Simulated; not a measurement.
# Ga2Re6, PBE +U: a self-consistent calculation at fixed positions

Program: an electronic-structure code (development build), plane waves with its own PAW datasets. The cell is a known structure type with other elements put in, at an estimated volume. It was generated, and needn't be a real material.

## Input

Lengths are in Å, energies in eV and positions fractional. Keys for the starting density, mixing and convergence are left out.

```yaml
crystal:
  lattice:
    - [3.090068, 0.0, 0.0]
    - [1.545034, -4.978859, 0.0]
    - [0.0, 0.0, -7.760455]
  atoms:
    - { symbol: Ga, position: [0.744, 0.512, 0.75] }
    - { symbol: Ga, position: [0.256, 0.488, 0.25] }
    - { symbol: Re, position: [0.4262, 0.1476, 0.75], spin: 2, spin_axis: [-0.53426, 0.65038, 0.53997] }
    - { symbol: Re, position: [0.5738, 0.8524, 0.25], spin: 2, spin_axis: [-0.90175, 0.33695, -0.27075] }
    - { symbol: Re, position: [0.1345, 0.731, 0.938], spin: 2, spin_axis: [-0.65234, -0.72403, 0.22413] }
    - { symbol: Re, position: [0.8655, 0.269, 0.438], spin: 2, spin_axis: [0.13474, -0.81062, 0.56986] }
    - { symbol: Re, position: [0.8655, 0.269, 0.062], spin: 2, spin_axis: [0.24109, -0.8307, -0.5018] }
    - { symbol: Re, position: [0.1345, 0.731, 0.562], spin: 2, spin_axis: [-0.62052, 0.4749, 0.62404] }
kpoints:
  mp_grid: { grid: [6, 4, 3], shift: [0.5, 0.5, 0.0] }
magnetization:
  noncollinear: true
  spin_orbit: false
scf:
  occupations: { method: fermi_dirac }
hamiltonian:
  pseudopotentials: { kind: paw }
  xc: pbe
  hubbard:
    projectors: all-electron-ortho-atomic
    sites: [{ species: Re, l: d, u_eff: 0.55 }]
basis:
  ecutwfc: 420
```

## Result

- Free energy: -72765.6441 eV per cell, -9095.7055 eV per atom (its zero depends on the PAW datasets)
- Energy extrapolated to zero smearing: -72765.5321 eV per cell
- Valence electrons: 116
- k-points at the start of the run: 72
- Spin: spinor wavefunctions, with every site's spin moment under 0.01 μB

Electrons near each atom are the smooth valence density's integral over a sphere (radii in Å: Ga 1.40, Re 1.40). The spheres may overlap, only waves up to 11 Å⁻¹ are summed, and the values aren't ionic charges.

| Atom | Electrons |
|---|---|
| Ga 1 | 13.57 |
| Ga 2 | 13.57 |
| Re 3 | 13.62 |
| Re 4 | 13.62 |
| Re 5 | 13.70 |
| Re 6 | 13.70 |
| Re 7 | 13.70 |
| Re 8 | 13.70 |

Eigenvalues of the Hubbard occupation matrices (spin and orbital together):

- Re 3 5d: 0.54 0.55 0.60 0.60 0.60 0.60 0.60 0.60 0.67 0.67
- Re 4 5d: 0.54 0.55 0.60 0.60 0.60 0.60 0.60 0.60 0.67 0.67
- Re 5 5d: 0.56 0.56 0.58 0.58 0.60 0.60 0.61 0.61 0.66 0.66
- Re 6 5d: 0.56 0.56 0.58 0.58 0.60 0.60 0.61 0.61 0.66 0.66
- Re 7 5d: 0.56 0.56 0.58 0.58 0.60 0.60 0.61 0.61 0.66 0.66
- Re 8 5d: 0.56 0.56 0.58 0.58 0.60 0.60 0.61 0.61 0.66 0.66

Long-wave Fourier components of the smooth valence density, as its integral over the cell times exp(-iG·r), in electrons:

| h k l | d, Å | Re | Im |
|---|---|---|---|
| 0 1 0 | 4.979 | -13.6 | 0.00 |
| 0 1 1 | 4.191 | -0.63 | 0.00 |
| 0 1 -1 | 4.191 | 0.63 | 0.00 |
| 0 0 2 | 3.880 | -11.8 | 0.00 |
| 0 1 2 | 3.061 | 5.56 | 0.00 |
| 0 1 -2 | 3.061 | 5.56 | 0.00 |
| 1 0 0 | 2.951 | 6.27 | 0.00 |
| 1 1 0 | 2.951 | 6.27 | 0.00 |
| 1 0 1 | 2.759 | -2.22 | 0.00 |
| 1 0 -1 | 2.759 | 2.22 | 0.00 |
| 1 1 1 | 2.759 | 2.22 | 0.00 |
| 1 1 -1 | 2.759 | -2.22 | 0.00 |
| 0 2 0 | 2.489 | -12.8 | 0.00 |
| 0 2 1 | 2.370 | 16.2 | 0.00 |

This state isn't known to be the ground state.
